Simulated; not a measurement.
# HoH2, a composed functional: a self-consistent calculation at fixed positions

Program: an electronic-structure code (development build), plane waves with its own PAW datasets. The cell is a known structure type with other elements put in, at an estimated volume. It was generated, and needn't be a real material.

## Input

Lengths are in Å, energies in eV and positions fractional. Keys for the starting density, mixing and convergence are left out.

```yaml
crystal:
  lattice:
    - [0.0, 2.535708, 2.535708]
    - [2.535708, 0.0, 2.535708]
    - [2.535708, 2.535708, 0.0]
  atoms:
    - { symbol: Ho, position: [0.0, 0.0, 0.0] }
    - { symbol: H, position: [0.25, 0.25, 0.25] }
    - { symbol: H, position: [0.75, 0.75, 0.75] }
kpoints:
  mp_grid: { grid: [4, 4, 4], shift: [0, 0, 0] }
magnetization:
  spin_polarized: false
scf:
  occupations: { method: fermi_dirac }
hamiltonian:
  pseudopotentials: { kind: paw }
  xc:
    exchange: pbe
    correlation: pbe
    exx: { coeff: 0.166, omega: 0.246 }
basis:
  ecutwfc: 420
```

## Result

The hybrid ran on the mesh above. Its free energy and density were then corrected to a 6×6×6 mesh, by adding the change that a PBE run showed between the two meshes.

- Free energy: -11348.8149 eV per cell, -3782.9383 eV per atom (its zero depends on the PAW datasets)
- Valence electrons: 23
- Spin: not polarised

Electrons near each atom are the smooth valence density's integral over a sphere (radii in Å: Ho 1.40, H 0.66). The spheres may overlap, only waves up to 11 Å⁻¹ are summed, and the values aren't ionic charges.

| Atom | Electrons |
|---|---|
| Ho 1 | 18.96 |
| H 2 | 0.72 |
| H 3 | 0.72 |

Long-wave Fourier components of the smooth valence density, as its integral over the cell times exp(-iG·r), in electrons:

| h k l | d, Å | Re | Im |
|---|---|---|---|
| 0 0 1 | 2.928 | 13.3 | 0.00 |
| 0 1 0 | 2.928 | 13.3 | 0.00 |
| 1 0 0 | 2.928 | 13.3 | 0.00 |
| 1 1 1 | 2.928 | 13.3 | 0.00 |
| 0 1 1 | 2.536 | 10.6 | 0.00 |
| 1 0 1 | 2.536 | 10.6 | 0.00 |
| 1 1 0 | 2.536 | 10.6 | 0.00 |
| 0 1 -1 | 1.793 | 8.96 | 0.00 |
| 1 0 -1 | 1.793 | 8.95 | 0.00 |
| 1 1 2 | 1.793 | 8.95 | 0.00 |
| 1 2 1 | 1.793 | 8.96 | 0.00 |
| 1 -1 0 | 1.793 | 8.96 | 0.00 |
| 2 1 1 | 1.793 | 8.95 | 0.00 |
| 0 1 2 | 1.529 | 6.21 | 0.00 |

A later search on this cell and these settings reached a state 164 meV per atom lower, so the state above isn't the ground state.
